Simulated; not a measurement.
# Br3Na3, PBE: a self-consistent calculation at fixed positions

Program: an electronic-structure code (development build), plane waves with its own PAW datasets. The cell is a slab in vacuum. It was generated, and needn't be a real material.

## Input

Lengths are in Å, energies in eV and positions fractional. Keys for the starting density, mixing and convergence are left out.

```yaml
crystal:
  lattice:
    - [4.013378, 0.0, 0.0]
    - [1.921231, 3.551569, 0.0]
    - [0.0, 0.0, 22.847443]
  atoms:
    - { symbol: Br, position: [0.231846, 0.316566, 0.107688] }
    - { symbol: Br, position: [0.630253, 0.647904, 0.256148] }
    - { symbol: Br, position: [0.958052, 0.97737, 0.404025] }
    - { symbol: Na, position: [0.583503, 0.564085, 0.03453] }
    - { symbol: Na, position: [0.93691, 0.924986, 0.180792] }
    - { symbol: Na, position: [0.243619, 0.277347, 0.323236] }
kpoints:
  mp_grid: { grid: [5, 5, 1], shift: [0.0, 0.0, 0.0] }
magnetization:
  spin_polarized: false
scf:
  occupations: { method: fermi_dirac }
  lower_state_search: "off"
hamiltonian:
  pseudopotentials: { kind: paw }
  xc: pbe
basis:
  ecutwfc: 420
```

## Result

- Free energy: -12815.5973 eV per cell, -2135.9329 eV per atom (its zero depends on the PAW datasets)
- Energy extrapolated to zero smearing: -12815.5495 eV per cell
- Valence electrons: 48
- k-points at the start of the run: 13
- Spin: not polarised

Electrons near each atom are the smooth valence density's integral over a sphere (radii in Å: Br 1.40, Na 1.40). The spheres may overlap, only waves up to 11 Å⁻¹ are summed, and the values aren't ionic charges.

| Atom | Electrons |
|---|---|
| Br 1 | 6.15 |
| Br 2 | 6.17 |
| Br 3 | 5.95 |
| Na 4 | 8.24 |
| Na 5 | 8.33 |
| Na 6 | 8.34 |

Long-wave Fourier components of the smooth valence density, as its integral over the cell times exp(-iG·r), in electrons:

| h k l | d, Å | Re | Im |
|---|---|---|---|
| 0 0 1 | 22.847 | 7.80 | -33.1 |
| 0 0 2 | 11.424 | -5.79 | -3.11 |
| 0 0 3 | 7.616 | 6.13 | -6.70 |
| 0 0 4 | 5.712 | -2.03 | -5.42 |
| 0 0 5 | 4.569 | 3.22 | -1.59 |
| 0 0 6 | 3.808 | 4.67 | -5.76 |
| 0 1 0 | 3.552 | -1.52 | -0.88 |
| 1 0 0 | 3.530 | 2.16 | -0.83 |
| 0 1 1 | 3.509 | -8.78 | 1.80 |
| 0 1 -1 | 3.509 | -5.69 | 6.01 |
| 1 0 1 | 3.489 | -7.89 | -0.65 |
| 1 0 -1 | 3.489 | -3.67 | 8.50 |
| 1 1 0 | 3.458 | 0.93 | -0.41 |
| 1 1 1 | 3.419 | 6.07 | -1.62 |

This state isn't known to be the ground state.
